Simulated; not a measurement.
# Pd4As8, PBE with spin-orbit coupling: a self-consistent calculation at fixed positions

Program: an electronic-structure code (development build), plane waves with its own PAW datasets. The cell is strained, with displaced atoms. It was generated, and needn't be a real material.

## Input

Lengths are in Å, energies in eV and positions fractional. Keys for the starting density, mixing and convergence are left out.

```yaml
crystal:
  lattice:
    - [6.282801, -0.187327, 0.01952]
    - [-0.187327, 6.069668, -0.029458]
    - [0.01952, -0.029458, 5.925404]
  atoms:
    - { symbol: Pd, position: [0.983632, 0.978329, 0.005483] }
    - { symbol: Pd, position: [0.491179, 0.052136, 0.489412] }
    - { symbol: Pd, position: [0.500175, 0.493734, 0.04511] }
    - { symbol: Pd, position: [0.054424, 0.467646, 0.535755] }
    - { symbol: As, position: [0.402863, 0.37388, 0.389845] }
    - { symbol: As, position: [0.116415, 0.608626, 0.835638] }
    - { symbol: As, position: [0.875893, 0.123418, 0.626119] }
    - { symbol: As, position: [0.595035, 0.870785, 0.185413] }
    - { symbol: As, position: [0.659937, 0.631404, 0.564551] }
    - { symbol: As, position: [0.897175, 0.346055, 0.090504] }
    - { symbol: As, position: [0.117895, 0.893882, 0.36569] }
    - { symbol: As, position: [0.358035, 0.189703, 0.940837] }
kpoints:
  mp_grid: { grid: [3, 3, 3], shift: [0.5, 0.5, 0.0] }
magnetization:
  noncollinear: true
  spin_orbit: true
scf:
  occupations: { method: fermi_dirac }
hamiltonian:
  pseudopotentials: { kind: paw_fr }
  xc: pbe
basis:
  ecutwfc: 420
```

## Result

- Free energy: -66747.0579 eV per cell, -5562.2548 eV per atom (its zero depends on the PAW datasets)
- Energy extrapolated to zero smearing: -66746.9737 eV per cell
- Valence electrons: 192
- k-points at the start of the run: 14
- Spin: spinor wavefunctions, with every site's spin moment under 0.01 μB

Electrons near each atom are the smooth valence density's integral over a sphere (radii in Å: Pd 1.40, As 1.40). The spheres may overlap, only waves up to 11 Å⁻¹ are summed, and the values aren't ionic charges.

| Atom | Electrons |
|---|---|
| Pd 1 | 17.54 |
| Pd 2 | 17.77 |
| Pd 3 | 17.82 |
| Pd 4 | 17.93 |
| As 5 | 14.72 |
| As 6 | 14.69 |
| As 7 | 14.12 |
| As 8 | 14.23 |
| As 9 | 13.92 |
| As 10 | 14.01 |
| As 11 | 14.02 |
| As 12 | 14.31 |

Long-wave Fourier components of the smooth valence density, as the integral over the cell of the density times exp(-iG·r), in electrons:

| h k l | d, Å | Re | Im |
|---|---|---|---|
| 1 0 0 | 6.274 | 1.46 | -4.39 |
| 0 1 0 | 6.061 | -2.86 | -12.9 |
| 0 0 1 | 5.925 | -5.13 | -9.34 |
| 1 -1 0 | 4.497 | 9.60 | 2.69 |
| 1 0 1 | 4.321 | 5.97 | 18.0 |
| 1 0 -1 | 4.295 | 3.90 | -21.3 |
| 0 1 -1 | 4.257 | -3.90 | 6.49 |
| 1 1 0 | 4.233 | -1.38 | 10.0 |
| 0 1 1 | 4.217 | 2.22 | -12.7 |
| 1 -1 1 | 3.602 | 15.2 | -11.2 |
| 1 -1 -1 | 3.563 | 22.3 | 8.60 |
| 1 1 -1 | 3.449 | 29.3 | 3.05 |
| 1 1 1 | 3.440 | 13.4 | -5.72 |
| 2 0 0 | 3.137 | 50.8 | -3.32 |

This state isn't known to be the ground state.
